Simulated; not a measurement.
# Os4Ho2, PBE: a self-consistent calculation at fixed positions

Program: an electronic-structure code (development build), plane waves with its own PAW datasets. The cell is a known structure type with other elements put in, then strained and with its atoms displaced. It was generated, and needn't be a real material.

## Input

Lengths are in Å, energies in eV and positions fractional. Keys for the starting density, mixing and convergence are left out.

```yaml
crystal:
  lattice:
    - [-0.005861, 3.703245, 3.696297]
    - [3.671128, 0.005952, 3.684484]
    - [3.689859, 3.710163, -0.012779]
  atoms:
    - { symbol: Os, position: [0.643037, 0.633246, 0.572308], spin: 2.0 }
    - { symbol: Os, position: [0.130617, 0.598463, 0.663266], spin: 2.0 }
    - { symbol: Os, position: [0.654366, 0.627242, 0.103234], spin: 2.0 }
    - { symbol: Os, position: [0.611785, 0.119344, 0.619656], spin: 2.0 }
    - { symbol: Ho, position: [0.961002, 0.025224, 0.970088], spin: 4.0 }
    - { symbol: Ho, position: [0.246601, 0.224526, 0.247681], spin: 4.0 }
kpoints:
  mp_grid: { grid: [4, 4, 4], shift: [0.0, 0.5, 0.0] }
magnetization:
  spin_polarized: true
scf:
  occupations: { method: cold, width: 0.1801 }
hamiltonian:
  pseudopotentials: { kind: paw }
  xc: pbe
basis:
  ecutwfc: 420
```

## Result

- Free energy: -68176.6352 eV per cell, -11362.7725 eV per atom (its zero depends on the PAW datasets)
- Energy extrapolated to zero smearing: -68176.6333 eV per cell
- Valence electrons: 106
- k-points at the start of the run: 32
- Spin: collinear
- Total spin moment of the cell: about 7.5 μB

Electrons near each atom are the smooth valence density's integral over a sphere (radii in Å: Os 1.40, Ho 1.40). The spheres may overlap, only waves up to 11 Å⁻¹ are summed, and the values aren't ionic charges. The spin moments are the program's own, from other spheres that don't overlap.

| Atom | Electrons | Spin moment, μB |
|---|---|---|
| Os 1 | 15.24 | -0.01 |
| Os 2 | 15.27 | 0.00 |
| Os 3 | 15.30 | -0.02 |
| Os 4 | 15.22 | -0.01 |
| Ho 5 | 19.17 | 3.77 |
| Ho 6 | 19.14 | 3.77 |

Long-wave Fourier components of the smooth valence density, as the integral over the cell of the density times exp(-iG·r), in electrons:

| h k l | d, Å | Re | Im |
|---|---|---|---|
| 0 0 1 | 4.281 | 0.27 | 3.05 |
| 1 0 0 | 4.270 | 1.17 | 5.74 |
| 1 1 1 | 4.261 | -5.78 | 5.34 |
| 0 1 0 | 4.252 | 1.58 | -2.64 |
| 1 0 1 | 3.704 | 5.74 | 5.81 |
| 1 1 0 | 3.697 | -6.50 | -1.24 |
| 0 1 1 | 3.683 | 0.35 | -1.88 |
| 1 0 -1 | 2.618 | 24.0 | -1.28 |
| 0 1 -1 | 2.617 | 22.2 | -1.02 |
| 1 1 2 | 2.616 | 23.0 | 2.39 |
| 2 1 1 | 2.616 | 21.9 | 9.24 |
| 1 -1 0 | 2.607 | 23.0 | 2.50 |
| 1 2 1 | 2.601 | 23.3 | 3.12 |
| 1 0 2 | 2.236 | 11.1 | 30.7 |

This state isn't known to be the ground state. An open f shell has many self-consistent states, and a run often ends in a higher one.
